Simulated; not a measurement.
# Y2Pd4Si4, PBE: a self-consistent calculation at fixed positions

Program: an electronic-structure code (development build), plane waves with its own PAW datasets. The cell is a slab in vacuum. It was generated, and needn't be a real material.

## Input

Lengths are in Å, energies in eV and positions fractional. Keys for the starting density, mixing and convergence are left out.

```yaml
crystal:
  lattice:
    - [5.559026, 0.0, 0.0]
    - [0.0067, 5.667882, 0.0]
    - [0.0, 0.0, 20.75165679]
  atoms:
    - { symbol: "Y", position: [0.145235, 0.234465, 0.43116272] }
    - { symbol: "Y", position: [0.393968, 0.7825, 0.54856063] }
    - { symbol: Pd, position: [0.600615, 0.0157, 0.42993318] }
    - { symbol: Pd, position: [0.879811, 0.50399, 0.55253128] }
    - { symbol: Pd, position: [0.639926, 0.486833, 0.43013255] }
    - { symbol: Pd, position: [0.912777, 0.991825, 0.55216522] }
    - { symbol: Si, position: [0.29391, 0.749985, 0.40960585] }
    - { symbol: Si, position: [0.580404, 0.282923, 0.51943052] }
    - { symbol: Si, position: [0.95574, 0.74622, 0.46721796] }
    - { symbol: Si, position: [0.197584, 0.246978, 0.59039415] }
kpoints:
  mp_grid: { grid: [3, 3, 1], shift: [0.0, 0.0, 0.0] }
magnetization:
  spin_polarized: false
scf:
  occupations: { method: gaussian, width: 0.0941 }
  lower_state_search: "off"
hamiltonian:
  pseudopotentials: { kind: paw }
  xc: pbe
efield:
  axis: 3
  dipole_correction: true
basis:
  ecutwfc: 420
```

## Result

- Free energy: -38134.8661 eV per cell, -3813.4866 eV per atom (its zero depends on the PAW datasets)
- Energy extrapolated to zero smearing: -38134.8497 eV per cell
- Valence electrons: 110
- k-points at the start of the run: 5
- Spin: not polarised

Electrons near each atom are the smooth valence density's integral over a sphere (radii in Å: Y 1.40, Pd 1.40, Si 1.40). The spheres may overlap, only waves up to 11 Å⁻¹ are summed, and the values aren't ionic charges.

| Atom | Electrons |
|---|---|
| Y 1 | 8.86 |
| Y 2 | 8.86 |
| Pd 3 | 17.53 |
| Pd 4 | 17.66 |
| Pd 5 | 17.58 |
| Pd 6 | 17.61 |
| Si 7 | 3.65 |
| Si 8 | 4.04 |
| Si 9 | 4.04 |
| Si 10 | 3.39 |

Long-wave Fourier components of the smooth valence density, as its integral over the cell times exp(-iG·r), in electrons:

| h k l | d, Å | Re | Im |
|---|---|---|---|
| 0 0 1 | 20.752 | -100 | -5.25 |
| 0 0 2 | 10.376 | 74.2 | 7.99 |
| 0 0 3 | 6.917 | -39.3 | -6.77 |
| 0 1 0 | 5.668 | 1.93 | -1.69 |
| 1 0 0 | 5.559 | 1.05 | 25.2 |
| 0 1 1 | 5.468 | -5.26 | 1.23 |
| 0 1 -1 | 5.468 | 1.74 | 1.05 |
| 1 0 1 | 5.370 | 0.05 | -10.0 |
| 1 0 -1 | 5.370 | -3.36 | -37.3 |
| 0 0 4 | 5.188 | 4.55 | 1.70 |
| 0 1 2 | 4.974 | 8.20 | 0.11 |
| 0 1 -2 | 4.974 | -5.58 | 0.51 |
| 1 0 2 | 4.900 | 0.56 | -5.11 |
| 1 0 -2 | 4.900 | 5.86 | 43.4 |

This state isn't known to be the ground state.
